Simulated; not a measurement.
# Ce2MnN3, r2SCAN: a self-consistent calculation at fixed positions

Program: an electronic-structure code (development build), plane waves with its own PAW datasets. The cell matches entry 1005058 of the Crystallography Open Database, at 0.998 times its volume per atom.

## Input

Lengths are in Å, energies in eV and positions fractional. Keys for the starting density, mixing and convergence are left out.

```yaml
crystal:
  lattice:
    - [-1.87367375, 1.72105933, 6.22574288]
    - [1.87367375, -1.72105933, 6.22574288]
    - [1.87367375, 1.72105933, -6.22574288]
  atoms:
    - { symbol: Ce, position: [0.35332, 0.35332, 0.0] }
    - { symbol: Ce, position: [0.64668, 0.64668, 0.0] }
    - { symbol: Mn, position: [0.0, 0.0, 0.0] }
    - { symbol: "N", position: [0.0, 0.5, 0.5] }
    - { symbol: "N", position: [0.1638, 0.1638, 0.0] }
    - { symbol: "N", position: [0.8362, 0.8362, 0.0] }
kpoints:
  mp_grid: { grid: [5, 5, 7], shift: [0.5, 0.5, 0.0] }
magnetization:
  spin_polarized: false
scf:
  occupations: { method: cold, width: 0.0821 }
  lower_state_search: standard
hamiltonian:
  pseudopotentials: { kind: paw }
  xc: r2scan
basis:
  ecutwfc: 500
```

## Result

- Free energy: -18245.7184 eV per cell, -3040.9531 eV per atom (its zero depends on the PAW datasets)
- Energy extrapolated to zero smearing: -18245.7190 eV per cell
- Valence electrons: 54
- k-points at the start of the run: 88
- Spin: not polarised

Electrons near each atom are the smooth valence density's integral over a sphere (radii in Å: Ce 1.40, Mn 1.40, N 1.02). The spheres may overlap, only waves up to 11 Å⁻¹ are summed, and the values aren't ionic charges.

| Atom | Electrons |
|---|---|
| Ce 1 | 9.44 |
| Ce 2 | 9.44 |
| Mn 3 | 15.46 |
| N 4 | 5.03 |
| N 5 | 4.88 |
| N 6 | 4.88 |

Long-wave Fourier components of the smooth valence density, as its integral over the cell times exp(-iG·r), in electrons:

| h k l | d, Å | Re | Im |
|---|---|---|---|
| 1 1 -1 | 6.226 | 8.84 | 0.00 |
| 0 1 0 | 3.588 | 4.50 | 0.00 |
| 1 0 -1 | 3.588 | 4.50 | 0.00 |
| 0 1 -1 | 3.318 | 12.0 | 0.00 |
| 1 0 0 | 3.318 | 12.0 | 0.00 |
| 2 2 -2 | 3.113 | 1.98 | 0.00 |
| 1 2 -1 | 2.781 | 7.48 | 0.00 |
| 2 1 -2 | 2.781 | 7.48 | 0.00 |
| 1 2 -2 | 2.650 | 13.0 | 0.00 |
| 2 1 -1 | 2.650 | 13.0 | 0.00 |
| 0 0 1 | 2.535 | 18.6 | 0.00 |
| 1 -1 0 | 2.535 | 18.6 | 0.00 |
| 0 2 -1 | 2.348 | 1.98 | 0.00 |
| 1 1 0 | 2.348 | 1.99 | 0.00 |

This state isn't known to be the ground state.
